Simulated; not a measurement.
# K2OsBr6, PBE with spin-orbit coupling: a self-consistent calculation at fixed positions

Program: an electronic-structure code (development build), plane waves with its own PAW datasets. The cell is strained, with displaced atoms. It was generated, and needn't be a real material.

## Input

Lengths are in Å, energies in eV and positions fractional. Keys for the starting density, mixing and convergence are left out.

```yaml
crystal:
  lattice:
    - [-0.01503, 5.090558, 5.146044]
    - [5.021522, 0.033707, 5.097307]
    - [5.043962, 5.064261, 0.011267]
  atoms:
    - { symbol: K, position: [0.239352, 0.272055, 0.244151] }
    - { symbol: K, position: [0.739917, 0.782739, 0.713775] }
    - { symbol: Os, position: [0.000597, 0.976573, 0.004764] }
    - { symbol: Br, position: [0.748412, 0.243791, 0.253829] }
    - { symbol: Br, position: [0.250262, 0.764778, 0.228083] }
    - { symbol: Br, position: [0.233446, 0.75828, 0.741055] }
    - { symbol: Br, position: [0.771961, 0.209919, 0.770839] }
    - { symbol: Br, position: [0.220297, 0.257092, 0.753166] }
    - { symbol: Br, position: [0.74918, 0.770538, 0.222002] }
kpoints:
  mp_grid: { grid: [3, 3, 3], shift: [0.5, 0.5, 0.5] }
magnetization:
  noncollinear: true
  spin_orbit: true
scf:
  occupations: { method: methfessel_paxton, width: 0.047 }
hamiltonian:
  pseudopotentials: { kind: paw_fr }
  xc: pbe
basis:
  ecutwfc: 420
```

## Result

- Free energy: -31198.1187 eV per cell, -3466.4576 eV per atom (its zero depends on the PAW datasets)
- Energy extrapolated to zero smearing: -31198.1187 eV per cell
- Valence electrons: 76
- k-points at the start of the run: 14
- Spin: spinor wavefunctions, with every site's spin moment under 0.01 μB

Electrons near each atom are the smooth valence density's integral over a sphere (radii in Å: K 1.40, Os 1.40, Br 1.40). The spheres may overlap, only waves up to 11 Å⁻¹ are summed, and the values aren't ionic charges.

| Atom | Electrons |
|---|---|
| K 1 | 7.79 |
| K 2 | 7.80 |
| Os 3 | 14.95 |
| Br 4 | 6.09 |
| Br 5 | 6.18 |
| Br 6 | 6.16 |
| Br 7 | 6.24 |
| Br 8 | 6.11 |
| Br 9 | 6.22 |

Long-wave Fourier components of the smooth valence density, as its integral over the cell times exp(-iG·r), in electrons:

| h k l | d, Å | Re | Im |
|---|---|---|---|
| 1 0 0 | 5.891 | 15.8 | 0.03 |
| 1 1 1 | 5.868 | 14.6 | 1.48 |
| 0 0 1 | 5.851 | 14.2 | -0.47 |
| 0 1 0 | 5.816 | 16.7 | 1.89 |
| 1 1 0 | 5.116 | 9.14 | 3.88 |
| 1 0 1 | 5.060 | 9.48 | 0.02 |
| 0 1 1 | 5.040 | 8.91 | 2.72 |
| 2 1 1 | 3.619 | 14.5 | 2.18 |
| 1 0 -1 | 3.604 | 14.4 | -1.49 |
| 1 2 1 | 3.577 | 13.8 | 1.25 |
| 0 1 -1 | 3.576 | 14.1 | -1.06 |
| 1 1 2 | 3.574 | 14.1 | 3.14 |
| 1 -1 0 | 3.568 | 14.1 | 3.08 |
| 2 1 0 | 3.094 | 7.55 | 1.22 |

A later search on this cell and these settings reached a state 4.4 meV per atom lower, so the state above isn't the ground state.
